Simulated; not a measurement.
# Pd4Sb3Se4, PBE: a self-consistent calculation at fixed positions

Program: an electronic-structure code (development build), plane waves with its own PAW datasets. The cell is a crystal's, with a point defect. It was generated, and needn't be a real material.

## Input

Lengths are in Å, energies in eV and positions fractional. Keys for the starting density, mixing and convergence are left out.

```yaml
crystal:
  lattice:
    - [6.299218, 0.103244, 0.025195]
    - [0.103244, 6.250944, 0.365255]
    - [0.025195, 0.365255, 6.253405]
  atoms:
    - { symbol: Pd, position: [0.998917, 0.979719, 0.999474] }
    - { symbol: Pd, position: [0.508254, 0.014586, 0.500867] }
    - { symbol: Pd, position: [0.516951, 0.491668, 0.001012] }
    - { symbol: Pd, position: [0.03006, 0.511993, 0.491314] }
    - { symbol: Sb, position: [0.641393, 0.635821, 0.625522] }
    - { symbol: Sb, position: [0.859577, 0.34437, 0.133132] }
    - { symbol: Sb, position: [0.379657, 0.109254, 0.906789] }
    - { symbol: Se, position: [0.386, 0.361892, 0.366857] }
    - { symbol: Se, position: [0.106339, 0.618728, 0.916295] }
    - { symbol: Se, position: [0.87983, 0.091404, 0.597816] }
    - { symbol: Se, position: [0.608915, 0.877874, 0.121273] }
kpoints:
  mp_grid: { grid: [3, 3, 3], shift: [0.5, 0.0, 0.0] }
magnetization:
  spin_polarized: false
scf:
  occupations: { method: fermi_dirac }
  lower_state_search: "off"
hamiltonian:
  pseudopotentials: { kind: paw }
  xc: pbe
basis:
  ecutwfc: 420
```

## Result

- Free energy: -69222.6867 eV per cell, -6292.9715 eV per atom (its zero depends on the PAW datasets)
- Energy extrapolated to zero smearing: -69222.6008 eV per cell
- Valence electrons: 181
- k-points at the start of the run: 14
- Spin: not polarised

Electrons near each atom are the smooth valence density's integral over a sphere (radii in Å: Pd 1.40, Sb 1.40, Se 1.40). The spheres may overlap, only waves up to 11 Å⁻¹ are summed, and the values aren't ionic charges.

| Atom | Electrons |
|---|---|
| Pd 1 | 17.38 |
| Pd 2 | 17.47 |
| Pd 3 | 17.58 |
| Pd 4 | 17.15 |
| Sb 5 | 13.10 |
| Sb 6 | 13.16 |
| Sb 7 | 13.22 |
| Se 8 | 15.15 |
| Se 9 | 15.03 |
| Se 10 | 14.87 |
| Se 11 | 15.19 |

Long-wave Fourier components of the smooth valence density, as its integral over the cell times exp(-iG·r), in electrons:

| h k l | d, Å | Re | Im |
|---|---|---|---|
| 1 0 0 | 6.297 | -9.66 | 11.4 |
| 0 0 1 | 6.221 | 11.7 | 0.81 |
| 0 1 0 | 6.217 | -3.26 | -7.27 |
| 0 1 1 | 4.678 | -7.20 | 16.6 |
| 1 1 0 | 4.497 | -11.9 | 11.5 |
| 1 0 1 | 4.437 | 6.29 | 3.49 |
| 1 0 -1 | 4.414 | 1.08 | -15.1 |
| 1 -1 0 | 4.354 | -0.13 | 9.16 |
| 0 1 -1 | 4.162 | 13.4 | 3.35 |
| 1 1 1 | 3.807 | 29.2 | 1.31 |
| 1 -1 -1 | 3.705 | 8.53 | -15.1 |
| 1 1 -1 | 3.502 | 24.9 | -10.4 |
| 1 -1 1 | 3.443 | 22.3 | -10.1 |
| 2 0 0 | 3.148 | 51.1 | 1.36 |

This state isn't known to be the ground state.
